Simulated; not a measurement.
# Tb2Te2, PBE: a self-consistent calculation at fixed positions

Program: an electronic-structure code (development build), plane waves with its own PAW datasets. The cell matches entry 1539731 of the Crystallography Open Database, at 1.034 times its volume per atom.

## Input

Lengths are in Å, energies in eV and positions fractional. Keys for the starting density, mixing and convergence are left out.

```yaml
crystal:
  lattice:
    - [0.0, 3.08962941, 3.08962941]
    - [6.17925882, 0.0, 6.17925882]
    - [3.08962941, 3.08962941, 0.0]
  atoms:
    - { symbol: Tb, position: [0.0, 0.0, 0.0], spin: 6.0 }
    - { symbol: Tb, position: [0.0, 0.5, 0.0], spin: -6.0 }
    - { symbol: Te, position: [0.5, 0.25, 0.5] }
    - { symbol: Te, position: [0.5, 0.75, 0.5] }
kpoints:
  mp_grid: { grid: [5, 3, 5], shift: [0.5, 0.0, 0.5] }
magnetization:
  spin_polarized: true
scf:
  occupations: { method: fermi_dirac, width: 0.0222 }
hamiltonian:
  pseudopotentials: { kind: paw }
  xc: pbe
basis:
  ecutwfc: 420
```

## Result

- Free energy: -33853.1522 eV per cell, -8463.2881 eV per atom (its zero depends on the PAW datasets)
- Energy extrapolated to zero smearing: -33853.1427 eV per cell
- Valence electrons: 70
- k-points at the start of the run: 38 (the crystal's symmetry wasn't imposed)
- Spin: collinear
- Total spin moment of the cell: about 0.0 μB

Electrons near each atom are the smooth valence density's integral over a sphere (radii in Å: Tb 1.40, Te 1.40). The spheres may overlap, only waves up to 11 Å⁻¹ are summed, and the values aren't ionic charges. The spin moments are the program's own, from other spheres that don't overlap.

| Atom | Electrons | Spin moment, μB |
|---|---|---|
| Tb 1 | 16.81 | 5.65 |
| Tb 2 | 16.81 | -5.63 |
| Te 3 | 14.30 | 0.00 |
| Te 4 | 14.30 | 0.00 |

Long-wave Fourier components of the smooth valence density, as its integral over the cell times exp(-iG·r), in electrons:

| h k l | d, Å | Re | Im |
|---|---|---|---|
| 0 0 1 | 3.568 | 4.44 | 0.00 |
| 0 2 0 | 3.568 | 4.43 | 0.00 |
| 1 0 0 | 3.568 | 4.44 | 0.00 |
| 1 2 1 | 3.568 | 4.44 | 0.00 |
| 0 2 1 | 3.090 | 42.9 | 0.00 |
| 1 0 1 | 3.090 | 42.9 | 0.00 |
| 1 2 0 | 3.090 | 42.9 | 0.00 |
| 0 2 -1 | 2.185 | 30.6 | 0.00 |
| 1 0 -1 | 2.185 | 30.6 | 0.00 |
| 1 2 2 | 2.185 | 30.6 | 0.00 |
| 1 4 1 | 2.185 | 30.6 | 0.00 |
| 1 -2 0 | 2.185 | 30.6 | 0.00 |
| 2 2 1 | 2.185 | 30.6 | 0.00 |
| 2 3 2 | 1.885 | 0.03 | 0.00 |

This state isn't known to be the ground state. An open f shell has many self-consistent states, and a run often ends in a higher one.
